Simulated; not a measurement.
# FeAlF5, r2SCAN +U: a self-consistent calculation at fixed positions

Program: an electronic-structure code (development build), plane waves with its own PAW datasets. The cell is strained, with displaced atoms. It was generated, and needn't be a real material.

## Input

Lengths are in Å, energies in eV and positions fractional. Keys for the starting density, mixing and convergence are left out.

```yaml
crystal:
  lattice:
    - [-0.037411, -0.020593, 3.656028]
    - [3.766551, -3.282321, 1.806905]
    - [3.754331, 3.222881, -1.885031]
  atoms:
    - { symbol: Fe, position: [0.993658, 0.020994, 0.023858] }
    - { symbol: Al, position: [0.010621, 0.508, 0.490169] }
    - { symbol: F, position: [0.005713, 0.742184, 0.724606] }
    - { symbol: F, position: [0.020629, 0.25859, 0.260429] }
    - { symbol: F, position: [0.460945, 0.517073, 0.47228] }
    - { symbol: F, position: [0.726884, 0.784869, 0.201679] }
    - { symbol: F, position: [0.331427, 0.21647, 0.774674] }
kpoints:
  mp_grid: { grid: [6, 4, 4], shift: [0.5, 0.0, 0.0] }
magnetization:
  spin_polarized: true
scf:
  occupations: { method: cold, width: 0.2242 }
hamiltonian:
  pseudopotentials: { kind: paw }
  xc: r2scan
  hubbard: { projectors: atomic, sites: [{ species: Fe, l: d, u_eff: 2.8 }] }
basis:
  ecutwfc: 500
```

## Result

- Free energy: -9081.8146 eV per cell, -1297.4021 eV per atom (its zero depends on the PAW datasets)
- Energy extrapolated to zero smearing: -9081.8146 eV per cell
- Valence electrons: 54
- k-points at the start of the run: 48
- Spin: collinear
- Total spin moment of the cell: about 4.0 μB

Electrons near each atom are the smooth valence density's integral over a sphere (radii in Å: Fe 1.40, Al 1.40, F 0.96). The spheres may overlap, only waves up to 11 Å⁻¹ are summed, and the values aren't ionic charges. The spin moments are the program's own, from other spheres that don't overlap.

| Atom | Electrons | Spin moment, μB |
|---|---|---|
| Fe 1 | 15.25 | 3.26 |
| Al 2 | 4.58 | 0.00 |
| F 3 | 6.80 | 0.01 |
| F 4 | 6.86 | 0.06 |
| F 5 | 6.85 | 0.00 |
| F 6 | 6.78 | 0.03 |
| F 7 | 6.77 | 0.03 |

Eigenvalues of the Hubbard occupation matrices (spin up; spin down):

- Fe 1 3d: 0.99 1.00 1.00 1.00 1.00; 0.05 0.06 0.07 0.15 0.99

Long-wave Fourier components of the smooth valence density, as its integral over the cell times exp(-iG·r), in electrons:

| h k l | d, Å | Re | Im |
|---|---|---|---|
| 0 1 0 | 4.949 | 7.76 | -0.97 |
| 0 0 1 | 4.872 | 7.15 | -3.00 |
| 0 1 1 | 3.760 | 18.8 | -2.77 |
| 1 0 -1 | 3.314 | 4.91 | 5.78 |
| 1 1 0 | 3.261 | 4.50 | 2.08 |
| 0 1 -1 | 3.242 | 18.7 | -1.20 |
| 1 1 -1 | 3.200 | 16.3 | -0.41 |
| 1 0 0 | 3.169 | 14.1 | -1.26 |
| 0 2 0 | 2.474 | -4.04 | -3.59 |
| 1 -1 -1 | 2.454 | -7.67 | 4.28 |
| 1 0 -2 | 2.449 | -5.90 | 5.91 |
| 0 0 2 | 2.436 | -3.80 | -3.48 |
| 1 2 0 | 2.424 | -5.46 | -1.45 |
| 1 1 1 | 2.393 | -7.37 | -3.20 |

This state isn't known to be the ground state.
